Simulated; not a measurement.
# SrRhO3, PBE with spin-orbit coupling: a self-consistent calculation at fixed positions

Program: an electronic-structure code (development build), plane waves with its own PAW datasets. The cell is a known structure type with other elements put in, then strained and with its atoms displaced. It was generated, and needn't be a real material.

## Input

Lengths are in Å, energies in eV and positions fractional. Keys for the starting density, mixing and convergence are left out.

```yaml
crystal:
  lattice:
    - [3.844548, 0.049843, -0.052087]
    - [0.049843, 3.742007, 0.004012]
    - [-0.052087, 0.004012, 4.017758]
  atoms:
    - { symbol: Sr, position: [0.029058, 0.965435, 0.054256] }
    - { symbol: Rh, position: [0.5068, 0.497242, 0.475886], spin: 1, spin_axis: [-0.01296, 0.001, 0.99992] }
    - { symbol: O, position: [0.974498, 0.534764, 0.45758] }
    - { symbol: O, position: [0.53152, 0.043261, 0.462779] }
    - { symbol: O, position: [0.494261, 0.556635, 0.030883] }
kpoints:
  mp_grid: { grid: [5, 5, 5], shift: [0.5, 0.0, 0.0] }
magnetization:
  noncollinear: true
  spin_orbit: true
scf:
  occupations: { method: fermi_dirac }
hamiltonian:
  pseudopotentials: { kind: paw_fr }
  xc: pbe
basis:
  ecutwfc: 420
```

## Result

- Free energy: -11650.2581 eV per cell, -2330.0516 eV per atom (its zero depends on the PAW datasets)
- Energy extrapolated to zero smearing: -11650.2035 eV per cell
- Valence electrons: 45
- k-points at the start of the run: 125
- Spin: spinor wavefunctions
- Total spin moment of the cell: about (0.0, -0.1, 0.6) μB

Electrons near each atom are the smooth valence density's integral over a sphere (radii in Å: Sr 1.40, Rh 1.40, O 0.95). The spheres may overlap, only waves up to 11 Å⁻¹ are summed, and the values aren't ionic charges. The spin moments are the program's own, under a smooth weight round each atom that overlaps its neighbours', so an atom can show some of a neighbour's spin and they needn't add up to the total.

| Atom | Electrons | Spin moment (x, y, z), μB |
|---|---|---|
| Sr 1 | 8.24 | 0.00, 0.00, 0.01 |
| Rh 2 | 17.82 | 0.00, -0.03, 0.31 |
| O 3 | 5.82 | 0.00, -0.01, 0.08 |
| O 4 | 5.90 | 0.00, -0.02, 0.19 |
| O 5 | 5.79 | 0.00, -0.01, 0.05 |

Long-wave Fourier components of the smooth valence density, as the integral over the cell of the density times exp(-iG·r), in electrons:

| h k l | d, Å | Re | Im |
|---|---|---|---|
| 0 0 1 | 4.017 | -11.5 | -7.57 |
| 1 0 0 | 3.842 | -11.5 | 1.04 |
| 0 1 0 | 3.741 | -11.3 | 2.60 |
| 1 0 -1 | 2.814 | 9.41 | -3.54 |
| 0 1 1 | 2.741 | 10.1 | 3.69 |
| 1 0 1 | 2.740 | 9.41 | -1.97 |
| 0 1 -1 | 2.734 | 9.00 | 1.68 |
| 1 1 0 | 2.716 | 9.78 | 0.75 |
| 1 -1 0 | 2.646 | 8.87 | -2.34 |
| 1 1 -1 | 2.268 | 4.58 | -1.39 |
| 1 1 1 | 2.233 | 4.92 | -3.72 |
| 1 -1 -1 | 2.230 | 5.14 | 3.26 |
| 1 -1 1 | 2.189 | 3.83 | 1.20 |
| 0 0 2 | 2.008 | 16.4 | 2.27 |

This state isn't known to be the ground state.
